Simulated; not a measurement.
# NiSnF6, PBE with spin-orbit coupling: a self-consistent calculation at fixed positions

Program: an electronic-structure code (development build), plane waves with its own PAW datasets. The cell matches entry 1537436 of the Crystallography Open Database, at 0.999 times its volume per atom.

## Input

Lengths are in Å, energies in eV and positions fractional. Keys for the starting density, mixing and convergence are left out.

```yaml
crystal:
  lattice:
    - [2.57507193, 1.48671418, 4.58601717]
    - [-2.57507193, 1.48671418, 4.58601717]
    - [0.0, -2.97343835, 4.58601717]
  atoms:
    - { symbol: Ni, position: [0.5, 0.5, 0.5], spin: 2, spin_axis: [0.0, -0.54403, 0.83907] }
    - { symbol: Sn, position: [0.0, 0.0, 0.0] }
    - { symbol: F, position: [0.421, 0.809, 0.019] }
    - { symbol: F, position: [0.019, 0.421, 0.809] }
    - { symbol: F, position: [0.809, 0.019, 0.421] }
    - { symbol: F, position: [0.579, 0.191, 0.981] }
    - { symbol: F, position: [0.981, 0.579, 0.191] }
    - { symbol: F, position: [0.191, 0.981, 0.579] }
kpoints:
  mp_grid: { grid: [4, 4, 4], shift: [0.5, 0.5, 0.5] }
magnetization:
  noncollinear: true
  spin_orbit: true
scf:
  occupations: { method: cold, width: 0.073 }
hamiltonian:
  pseudopotentials: { kind: paw_fr }
  xc: pbe
basis:
  ecutwfc: 420
```

## Result

- Free energy: -16715.1783 eV per cell, -2089.3973 eV per atom (its zero depends on the PAW datasets)
- Energy extrapolated to zero smearing: -16715.1783 eV per cell
- Valence electrons: 74
- k-points at the start of the run: 32
- Spin: spinor wavefunctions
- Total spin moment of the cell: about (0.0, -1.1, 1.7) μB

Electrons near each atom are the smooth valence density's integral over a sphere (radii in Å: Ni 1.38, Sn 1.40, F 0.96). The spheres may overlap, only waves up to 11 Å⁻¹ are summed, and the values aren't ionic charges. The spin moments are the program's own, under a smooth weight round each atom that overlaps its neighbours', so an atom can show some of a neighbour's spin and they needn't add up to the total.

| Atom | Electrons | Spin moment (x, y, z), μB |
|---|---|---|
| Ni 1 | 16.48 | 0.00, -0.90, 1.39 |
| Sn 2 | 13.02 | 0.00, -0.01, 0.01 |
| F 3 | 6.70 | 0.00, -0.03, 0.05 |
| F 4 | 6.70 | 0.00, -0.03, 0.05 |
| F 5 | 6.70 | 0.00, -0.03, 0.05 |
| F 6 | 6.70 | 0.00, -0.03, 0.05 |
| F 7 | 6.70 | 0.00, -0.03, 0.05 |
| F 8 | 6.70 | 0.00, -0.03, 0.05 |

Long-wave Fourier components of the smooth valence density, as its integral over the cell times exp(-iG·r), in electrons:

| h k l | d, Å | Re | Im |
|---|---|---|---|
| 1 1 1 | 4.586 | -4.72 | 0.00 |
| 0 1 0 | 4.243 | 0.91 | 0.00 |
| 1 0 0 | 4.243 | 0.91 | 0.00 |
| 0 0 1 | 4.243 | 0.91 | 0.00 |
| 1 0 1 | 3.742 | 19.7 | 0.00 |
| 0 1 1 | 3.742 | 19.7 | 0.00 |
| 1 1 0 | 3.742 | 19.7 | 0.00 |
| 1 1 2 | 2.724 | 23.7 | 0.00 |
| 1 2 1 | 2.724 | 23.7 | 0.00 |
| 2 1 1 | 2.724 | 23.7 | 0.00 |
| 1 -1 0 | 2.575 | 6.22 | 0.00 |
| 0 1 -1 | 2.575 | 6.22 | 0.00 |
| 1 0 -1 | 2.575 | 6.22 | 0.00 |
| 1 2 2 | 2.342 | -9.82 | 0.00 |

This state isn't known to be the ground state.
